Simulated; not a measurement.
# Se7CsP2In, r2SCAN: a self-consistent calculation at fixed positions

Program: an electronic-structure code (development build), plane waves with its own PAW datasets. The cell is a known structure type with other elements put in, at an estimated volume. It was generated, and needn't be a real material.

## Input

Lengths are in Å, energies in eV and positions fractional. Keys for the starting density, mixing and convergence are left out.

```yaml
crystal:
  lattice:
    - [4.591874, 5.230966, 0.0]
    - [4.591874, -5.230966, 0.0]
    - [1.026053, 0.0, -6.547783]
  atoms:
    - { symbol: Se, position: [0.7083, 0.6281, 0.296] }
    - { symbol: Se, position: [0.3719, 0.2917, 0.704] }
    - { symbol: Se, position: [0.8905, 0.5137, 0.824] }
    - { symbol: Se, position: [0.4863, 0.1095, 0.176] }
    - { symbol: Cs, position: [0.916, 0.084, 0.5] }
    - { symbol: P, position: [0.9627, 0.6395, 0.0868] }
    - { symbol: P, position: [0.3605, 0.0373, 0.9132] }
    - { symbol: In, position: [0.5, 0.5, 0.0] }
    - { symbol: Se, position: [0.0375, 0.9625, 0.0] }
    - { symbol: Se, position: [0.1772, 0.5294, 0.2538] }
    - { symbol: Se, position: [0.4706, 0.8228, 0.7462] }
kpoints:
  mp_grid: { grid: [3, 3, 3], shift: [0.5, 0.5, 0.5] }
magnetization:
  spin_polarized: false
scf:
  occupations: { method: methfessel_paxton, width: 0.0104 }
  lower_state_search: "off"
hamiltonian:
  pseudopotentials: { kind: paw }
  xc: r2scan
basis:
  ecutwfc: 500
```

## Result

- Free energy: -51168.1380 eV per cell, -4651.6489 eV per atom (its zero depends on the PAW datasets)
- Energy extrapolated to zero smearing: -51168.1380 eV per cell
- Valence electrons: 144
- k-points at the start of the run: 10
- Spin: not polarised

Electrons near each atom are the smooth valence density's integral over a sphere (radii in Å: Se 1.40, Cs 1.40, P 1.39, In 1.40). The spheres may overlap, only waves up to 11 Å⁻¹ are summed, and the values aren't ionic charges.

| Atom | Electrons |
|---|---|
| Se 1 | 15.21 |
| Se 2 | 15.21 |
| Se 3 | 15.19 |
| Se 4 | 15.19 |
| Cs 5 | 6.70 |
| P 6 | 5.42 |
| P 7 | 5.42 |
| In 8 | 11.34 |
| Se 9 | 15.24 |
| Se 10 | 15.21 |
| Se 11 | 15.21 |

Long-wave Fourier components of the smooth valence density, as its integral over the cell times exp(-iG·r), in electrons:

| h k l | d, Å | Re | Im |
|---|---|---|---|
| 1 0 0 | 6.854 | -14.9 | -6.24 |
| 0 1 0 | 6.854 | -14.9 | 6.24 |
| 0 0 1 | 6.548 | 29.7 | 0.00 |
| 1 -1 0 | 5.231 | 10.4 | -17.8 |
| 1 0 1 | 5.038 | 6.68 | -11.1 |
| 0 1 1 | 5.038 | 6.68 | 11.1 |
| 1 1 0 | 4.537 | -19.4 | 0.00 |
| 0 1 -1 | 4.480 | -3.19 | -1.58 |
| 1 0 -1 | 4.480 | -3.19 | 1.58 |
| 1 -1 1 | 4.087 | 2.11 | -19.0 |
| 1 -1 -1 | 4.087 | 2.11 | -19.0 |
| 1 1 1 | 4.033 | 26.1 | 0.00 |
| 1 1 -1 | 3.485 | -8.21 | 0.00 |
| 2 0 0 | 3.427 | 29.0 | 15.2 |

This state isn't known to be the ground state.
